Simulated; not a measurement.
# Lu2Pb4, PBE: a self-consistent calculation at fixed positions

Program: an electronic-structure code (development build), plane waves with its own PAW datasets. The cell is disordered. It was generated, and needn't be a real material.

## Input

Lengths are in Å, energies in eV and positions fractional. Keys for the starting density, mixing and convergence are left out.

```yaml
crystal:
  lattice:
    - [5.313512, 0.279381, -0.527137]
    - [0.346056, 5.129454, 0.601637]
    - [-0.014332, -0.420365, 6.608112]
  atoms:
    - { symbol: Lu, position: [0.557299, 0.038921, 0.680248] }
    - { symbol: Lu, position: [0.887215, 0.89206, 0.278461] }
    - { symbol: Pb, position: [0.331115, 0.15275, 0.100577] }
    - { symbol: Pb, position: [0.009756, 0.361608, 0.561721] }
    - { symbol: Pb, position: [0.754752, 0.433482, 0.998951] }
    - { symbol: Pb, position: [0.201291, 0.677671, 0.894616] }
kpoints:
  mp_grid: { grid: [4, 4, 3], shift: [0.0, 0.0, 0.0] }
magnetization:
  spin_polarized: false
scf:
  occupations: { method: fermi_dirac }
  lower_state_search: "off"
hamiltonian:
  pseudopotentials: { kind: paw }
  xc: pbe
basis:
  ecutwfc: 420
```

## Result

- Free energy: -77089.3028 eV per cell, -12848.2171 eV per atom (its zero depends on the PAW datasets)
- Energy extrapolated to zero smearing: -77089.2481 eV per cell
- Valence electrons: 106
- k-points at the start of the run: 26
- Spin: not polarised

Electrons near each atom are the smooth valence density's integral over a sphere (radii in Å: Lu 1.40, Pb 1.40). The spheres may overlap, only waves up to 11 Å⁻¹ are summed, and the values aren't ionic charges.

| Atom | Electrons |
|---|---|
| Lu 1 | 22.75 |
| Lu 2 | 22.79 |
| Pb 3 | 12.20 |
| Pb 4 | 12.13 |
| Pb 5 | 12.20 |
| Pb 6 | 12.20 |

Long-wave Fourier components of the smooth valence density, as its integral over the cell times exp(-iG·r), in electrons:

| h k l | d, Å | Re | Im |
|---|---|---|---|
| 0 0 1 | 6.572 | 6.45 | 3.12 |
| 1 0 0 | 5.284 | 5.60 | 11.8 |
| 0 1 0 | 5.136 | 21.7 | -3.84 |
| 1 0 -1 | 4.359 | -12.8 | 14.3 |
| 0 1 1 | 4.180 | -3.51 | -2.92 |
| 0 1 -1 | 3.925 | -21.8 | 9.08 |
| 1 0 1 | 3.913 | 2.31 | -32.0 |
| 1 1 0 | 3.910 | -17.9 | 20.2 |
| 1 -1 0 | 3.491 | -13.6 | -4.67 |
| 1 1 -1 | 3.409 | 5.83 | 4.39 |
| 1 1 1 | 3.314 | 18.7 | -16.1 |
| 0 0 2 | 3.286 | -9.82 | -13.0 |
| 1 -1 -1 | 3.244 | 10.6 | 23.3 |
| 1 -1 1 | 2.944 | -6.17 | -57.4 |

This state isn't known to be the ground state.
